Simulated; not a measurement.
# Ni4Ti2Sn2, a composed functional: a self-consistent calculation at fixed positions

Program: an electronic-structure code (development build), plane waves with its own PAW datasets. The cell is strained, with displaced atoms. It was generated, and needn't be a real material.

## Input

Lengths are in Å, energies in eV and positions fractional. Keys for the starting density, mixing and convergence are left out.

```yaml
crystal:
  lattice:
    - [-3.051254, 0.01609, 3.113669]
    - [3.10779, 0.000279, 3.170205]
    - [-0.015811, 5.923822, 0.016368]
  atoms:
    - { symbol: Ni, position: [0.012096, 0.50458, 0.287733] }
    - { symbol: Ni, position: [0.511802, 0.991022, 0.77777] }
    - { symbol: Ni, position: [0.986594, 0.494397, 0.696362] }
    - { symbol: Ni, position: [0.50966, 0.018461, 0.250374] }
    - { symbol: Ti, position: [0.957928, 0.99393, 0.437869] }
    - { symbol: Ti, position: [0.524367, 0.517683, 0.01448] }
    - { symbol: Sn, position: [0.899053, 0.961512, 0.024182] }
    - { symbol: Sn, position: [0.440329, 0.528434, 0.54331] }
kpoints:
  mp_grid: { grid: [4, 4, 3], shift: [0.0, 0.0, 0.5] }
magnetization:
  spin_polarized: false
scf:
  occupations: { method: fermi_dirac, width: 0.0556 }
  lower_state_search: "off"
hamiltonian:
  pseudopotentials: { kind: paw }
  xc:
    exchange: { pbe: { weight: 1.0, kappa: 0.488, mu: 0.1021 } }
    correlation: pbe
basis:
  ecutwfc: 420
```

## Result

- Free energy: -39916.5696 eV per cell, -4989.5712 eV per atom (its zero depends on the PAW datasets)
- Energy extrapolated to zero smearing: -39916.5394 eV per cell
- Valence electrons: 124
- k-points at the start of the run: 26
- Spin: not polarised

Electrons near each atom are the smooth valence density's integral over a sphere (radii in Å: Ni 1.38, Ti 1.40, Sn 1.40). The spheres may overlap, only waves up to 11 Å⁻¹ are summed, and the values aren't ionic charges.

| Atom | Electrons |
|---|---|
| Ni 1 | 18.04 |
| Ni 2 | 17.94 |
| Ni 3 | 17.99 |
| Ni 4 | 18.15 |
| Ti 5 | 11.30 |
| Ti 6 | 11.01 |
| Sn 7 | 12.91 |
| Sn 8 | 12.76 |

Long-wave Fourier components of the smooth valence density, as the integral over the cell of the density times exp(-iG·r), in electrons:

| h k l | d, Å | Re | Im |
|---|---|---|---|
| 0 0 1 | 5.924 | -5.54 | -4.20 |
| 0 1 0 | 4.439 | -0.19 | 4.80 |
| 1 0 0 | 4.359 | -1.53 | 8.48 |
| 0 1 1 | 3.552 | 11.3 | -4.55 |
| 0 1 -1 | 3.552 | 14.4 | 7.45 |
| 1 0 1 | 3.523 | -10.2 | 2.07 |
| 1 0 -1 | 3.498 | -10.7 | 13.9 |
| 1 1 0 | 3.142 | -27.2 | 11.0 |
| 1 -1 0 | 3.079 | -25.6 | 10.1 |
| 0 0 2 | 2.962 | -22.2 | -0.36 |
| 1 1 1 | 2.782 | 9.27 | -0.59 |
| 1 1 -1 | 2.769 | -2.76 | 2.32 |
| 1 -1 1 | 2.738 | 5.21 | -4.09 |
| 1 -1 -1 | 2.726 | 7.74 | -0.48 |

This state isn't known to be the ground state. Spin polarisation was switched off, and a magnetic state may lie much lower.
